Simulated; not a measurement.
# Ru2Tl2Ag2, a composed functional +U: a self-consistent calculation at fixed positions

Program: an electronic-structure code (development build), plane waves with its own PAW datasets. The cell is a known structure type with other elements put in, at an estimated volume. It was generated, and needn't be a real material.

## Input

Lengths are in Å, energies in eV and positions fractional. Keys for the starting density, mixing and convergence are left out.

```yaml
crystal:
  lattice:
    - [2.12640448, 3.68304028, 0.0]
    - [-2.12640448, 3.68304028, 0.0]
    - [0.0, 0.0, 8.35048979]
  atoms:
    - { symbol: Ru, position: [0.0, 0.0, 0.0] }
    - { symbol: Ru, position: [0.0, 0.0, 0.5] }
    - { symbol: Tl, position: [0.3333, 0.3334, 0.25] }
    - { symbol: Tl, position: [0.6666, 0.6667, 0.75] }
    - { symbol: Ag, position: [0.3333, 0.3334, 0.75] }
    - { symbol: Ag, position: [0.6666, 0.6667, 0.25] }
kpoints:
  mp_grid: { grid: [5, 5, 2], shift: [0.0, 0.0, 0.0] }
magnetization:
  spin_polarized: false
scf:
  occupations: { method: fermi_dirac, width: 0.0623 }
  lower_state_search: "off"
hamiltonian:
  pseudopotentials: { kind: paw }
  xc:
    exchange: { pbe: { weight: 1.0, kappa: 1.075, mu: 0.2218 } }
    correlation: lda
  hubbard:
    projectors: all-electron-ortho-atomic
    sites: [{ species: Ru, l: d, u_eff: 2.44 }]
basis:
  ecutwfc: 420
```

## Result

- Free energy: -50255.3969 eV per cell, -8375.8995 eV per atom (its zero depends on the PAW datasets)
- Energy extrapolated to zero smearing: -50255.3732 eV per cell
- Valence electrons: 96
- k-points at the start of the run: 18
- Spin: not polarised

Electrons near each atom are the smooth valence density's integral over a sphere (radii in Å: Ru 1.40, Tl 1.40, Ag 1.40). The spheres may overlap, only waves up to 11 Å⁻¹ are summed, and the values aren't ionic charges.

| Atom | Electrons |
|---|---|
| Ru 1 | 14.74 |
| Ru 2 | 14.74 |
| Tl 3 | 11.58 |
| Tl 4 | 11.58 |
| Ag 5 | 18.39 |
| Ag 6 | 18.39 |

Eigenvalues of the Hubbard occupation matrices (for one spin):

- Ru 1 4d: 0.47 0.82 0.82 0.86 0.86
- Ru 2 4d: 0.47 0.82 0.82 0.86 0.86

Long-wave Fourier components of the smooth valence density, as its integral over the cell times exp(-iG·r), in electrons:

| h k l | d, Å | Re | Im |
|---|---|---|---|
| 0 0 2 | 4.175 | -24.0 | 0.00 |
| 0 1 1 | 3.370 | 10.2 | 0.00 |
| 0 1 -1 | 3.370 | -10.2 | 0.00 |
| 1 0 1 | 3.370 | 10.2 | 0.00 |
| 1 0 -1 | 3.370 | -10.2 | 0.00 |
| 1 1 1 | 3.370 | -10.2 | 0.00 |
| 1 1 -1 | 3.370 | 10.2 | 0.00 |
| 0 1 2 | 2.762 | 36.1 | -0.01 |
| 0 1 -2 | 2.762 | 36.1 | -0.01 |
| 1 0 2 | 2.762 | 36.1 | 0.01 |
| 1 0 -2 | 2.762 | 36.1 | 0.01 |
| 1 1 2 | 2.762 | 36.1 | 0.00 |
| 1 1 -2 | 2.762 | 36.1 | 0.00 |
| 0 1 3 | 2.221 | -8.57 | 0.00 |

This state isn't known to be the ground state.
